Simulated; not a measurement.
# N2Li6, B3LYP5: a self-consistent calculation at fixed positions

Program: an electronic-structure code (development build), plane waves with its own PAW datasets. The cell is strained, with displaced atoms. It was generated, and needn't be a real material.

## Input

Lengths are in Å, energies in eV and positions fractional. Keys for the starting density, mixing and convergence are left out.

```yaml
crystal:
  lattice:
    - [5.726973, 3.153041, -0.18076]
    - [-1.853784, 3.05742, -0.025476]
    - [-0.081631, -0.078058, 3.765328]
  atoms:
    - { symbol: "N", position: [0.994669, 0.992403, 0.994215] }
    - { symbol: "N", position: [0.507797, 0.502894, 0.00556] }
    - { symbol: Li, position: [0.013485, 0.006936, 0.494387] }
    - { symbol: Li, position: [0.499608, 0.473788, 0.494832] }
    - { symbol: Li, position: [0.167045, 0.502409, 0.990575] }
    - { symbol: Li, position: [0.664602, 0.011935, 0.005217] }
    - { symbol: Li, position: [0.340571, 0.984362, 0.025723] }
    - { symbol: Li, position: [0.821306, 0.493738, 0.006403] }
kpoints:
  mp_grid: { grid: [2, 3, 3], shift: [0, 0, 0] }
magnetization:
  spin_polarized: false
scf:
  occupations: { method: fermi_dirac }
hamiltonian:
  pseudopotentials: { kind: paw }
  xc: b3lyp5
basis:
  ecutwfc: 420
```

## Result

The hybrid ran on the mesh above. Its free energy and density were then corrected to a 3×5×5 mesh, by adding the change that a BLYP run showed between the two meshes.

- Free energy: -2003.6849 eV per cell, -250.4606 eV per atom (its zero depends on the PAW datasets)
- Valence electrons: 28
- k-points at the start of the run: 10
- Spin: not polarised

Electrons near each atom are the smooth valence density's integral over a sphere (radii in Å: N 1.02, Li 1.40). The spheres may overlap, only waves up to 11 Å⁻¹ are summed, and the values aren't ionic charges.

| Atom | Electrons |
|---|---|
| N 1 | 4.79 |
| N 2 | 4.83 |
| Li 3 | 3.53 |
| Li 4 | 3.55 |
| Li 5 | 3.20 |
| Li 6 | 3.36 |
| Li 7 | 3.23 |
| Li 8 | 3.33 |

Long-wave Fourier components of the smooth valence density, as the integral over the cell of the density times exp(-iG·r), in electrons:

| h k l | d, Å | Re | Im |
|---|---|---|---|
| 1 0 0 | 6.524 | -0.29 | 0.33 |
| 0 0 1 | 3.760 | 12.9 | -0.51 |
| 0 1 0 | 3.572 | -0.01 | -0.14 |
| 1 0 -1 | 3.342 | -0.19 | 0.10 |
| 2 0 0 | 3.262 | 7.80 | -0.55 |
| 1 -1 0 | 3.191 | 7.39 | -0.55 |
| 1 0 1 | 3.180 | -0.27 | 1.08 |
| 1 1 0 | 3.079 | 7.83 | 0.05 |
| 0 1 -1 | 2.611 | -0.08 | 0.69 |
| 0 1 1 | 2.569 | -0.07 | 0.38 |
| 2 0 -1 | 2.537 | -1.29 | 0.05 |
| 2 -1 0 | 2.461 | 0.58 | 0.49 |
| 1 -1 -1 | 2.450 | -1.07 | 0.17 |
| 1 1 -1 | 2.431 | -0.42 | -0.08 |

This state isn't known to be the ground state.
